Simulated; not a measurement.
# TiNaS2, r2SCAN: a self-consistent calculation at fixed positions

Program: an electronic-structure code (development build), plane waves with its own PAW datasets. The cell is a slab in vacuum. It was generated, and needn't be a real material.

## Input

Lengths are in Å, energies in eV and positions fractional. Keys for the starting density, mixing and convergence are left out.

```yaml
crystal:
  lattice:
    - [3.517876, 0.0, 0.0]
    - [2.052892, 6.990443, 0.0]
    - [0.0, 0.0, 15.179639]
  atoms:
    - { symbol: Ti, position: [0.721255, 0.961062, 0.119802] }
    - { symbol: Na, position: [0.457445, 0.496317, 0.022128] }
    - { symbol: S, position: [0.308217, 0.756333, 0.178665] }
    - { symbol: S, position: [0.105719, 0.151115, 0.067485] }
kpoints:
  mp_grid: { grid: [5, 3, 1], shift: [0.5, 0.5, 0.0] }
magnetization:
  spin_polarized: false
scf:
  occupations: { method: fermi_dirac }
  lower_state_search: "off"
hamiltonian:
  pseudopotentials: { kind: paw }
  xc: r2scan
basis:
  ecutwfc: 500
```

## Result

- Free energy: -5807.9388 eV per cell, -1451.9847 eV per atom (its zero depends on the PAW datasets)
- Energy extrapolated to zero smearing: -5807.8930 eV per cell
- Valence electrons: 33
- k-points at the start of the run: 8
- Spin: not polarised

Electrons near each atom are the smooth valence density's integral over a sphere (radii in Å: Ti 1.40, Na 1.40, S 1.32). The spheres may overlap, only waves up to 11 Å⁻¹ are summed, and the values aren't ionic charges.

| Atom | Electrons |
|---|---|
| Ti 1 | 10.83 |
| Na 2 | 8.13 |
| S 3 | 5.30 |
| S 4 | 5.43 |

Long-wave Fourier components of the smooth valence density, as its integral over the cell times exp(-iG·r), in electrons:

| h k l | d, Å | Re | Im |
|---|---|---|---|
| 0 0 1 | 15.180 | 25.0 | -17.0 |
| 0 0 2 | 7.590 | 8.87 | -21.3 |
| 0 1 0 | 6.990 | 5.44 | 3.37 |
| 0 1 1 | 6.349 | 6.88 | -6.97 |
| 0 1 -1 | 6.349 | -2.37 | 7.05 |
| 0 1 2 | 5.142 | -1.91 | -14.7 |
| 0 1 -2 | 5.142 | -8.12 | 3.80 |
| 0 0 3 | 5.060 | -2.09 | -14.1 |
| 0 1 3 | 4.099 | -13.8 | -12.0 |
| 0 1 -3 | 4.099 | -9.16 | -0.65 |
| 0 0 4 | 3.795 | -3.54 | -5.10 |
| 0 2 0 | 3.495 | 9.56 | 1.26 |
| 1 1 0 | 3.443 | 6.35 | 4.51 |
| 0 2 1 | 3.406 | 11.1 | -2.02 |

This state isn't known to be the ground state.
